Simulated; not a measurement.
# NbN, a composed functional: a self-consistent calculation at fixed positions

Program: an electronic-structure code (development build), plane waves with its own PAW datasets. The cell matches entry 1538667 of the Crystallography Open Database, at 1.008 times its volume per atom.

## Input

Lengths are in Å, energies in eV and positions fractional. Keys for the starting density, mixing and convergence are left out.

```yaml
crystal:
  lattice:
    - [0.0, 2.20010931, 2.20010931]
    - [2.20010931, 0.0, 2.20010931]
    - [2.20010931, 2.20010931, 0.0]
  atoms:
    - { symbol: Nb, position: [0.5, 0.5, 0.5] }
    - { symbol: "N", position: [0.0, 0.0, 0.0] }
kpoints:
  mp_grid: { grid: [7, 7, 7], shift: [0.0, 0.0, 0.0] }
magnetization:
  spin_polarized: false
scf:
  occupations: { method: fermi_dirac }
  lower_state_search: "off"
hamiltonian:
  pseudopotentials: { kind: paw }
  xc: { exchange: { rpbe: 0.4, slater: 0.6 }, correlation: pbesol }
basis:
  ecutwfc: 420
```

## Result

- Free energy: -4847.7013 eV per cell, -2423.8507 eV per atom (its zero depends on the PAW datasets)
- Energy extrapolated to zero smearing: -4847.6856 eV per cell
- Valence electrons: 18
- k-points at the start of the run: 20
- Spin: not polarised

Electrons near each atom are the smooth valence density's integral over a sphere (radii in Å: Nb 1.40, N 1.02). The spheres may overlap, only waves up to 11 Å⁻¹ are summed, and the values aren't ionic charges.

| Atom | Electrons |
|---|---|
| Nb 1 | 11.76 |
| N 2 | 5.05 |

Long-wave Fourier components of the smooth valence density, as its integral over the cell times exp(-iG·r), in electrons:

| h k l | d, Å | Re | Im |
|---|---|---|---|
| 0 0 1 | 2.541 | -2.61 | 0.00 |
| 0 1 0 | 2.541 | -2.61 | 0.00 |
| 1 0 0 | 2.541 | -2.61 | 0.00 |
| 1 1 1 | 2.541 | -2.61 | 0.00 |
| 0 1 1 | 2.200 | 6.79 | 0.00 |
| 1 0 1 | 2.200 | 6.79 | 0.00 |
| 1 1 0 | 2.200 | 6.79 | 0.00 |
| 0 1 -1 | 1.556 | 3.16 | 0.00 |
| 1 0 -1 | 1.556 | 3.16 | 0.00 |
| 1 1 2 | 1.556 | 3.16 | 0.00 |
| 1 2 1 | 1.556 | 3.16 | 0.00 |
| 1 -1 0 | 1.556 | 3.16 | 0.00 |
| 2 1 1 | 1.556 | 3.16 | 0.00 |
| 0 1 2 | 1.327 | -0.43 | 0.00 |

This state isn't known to be the ground state.
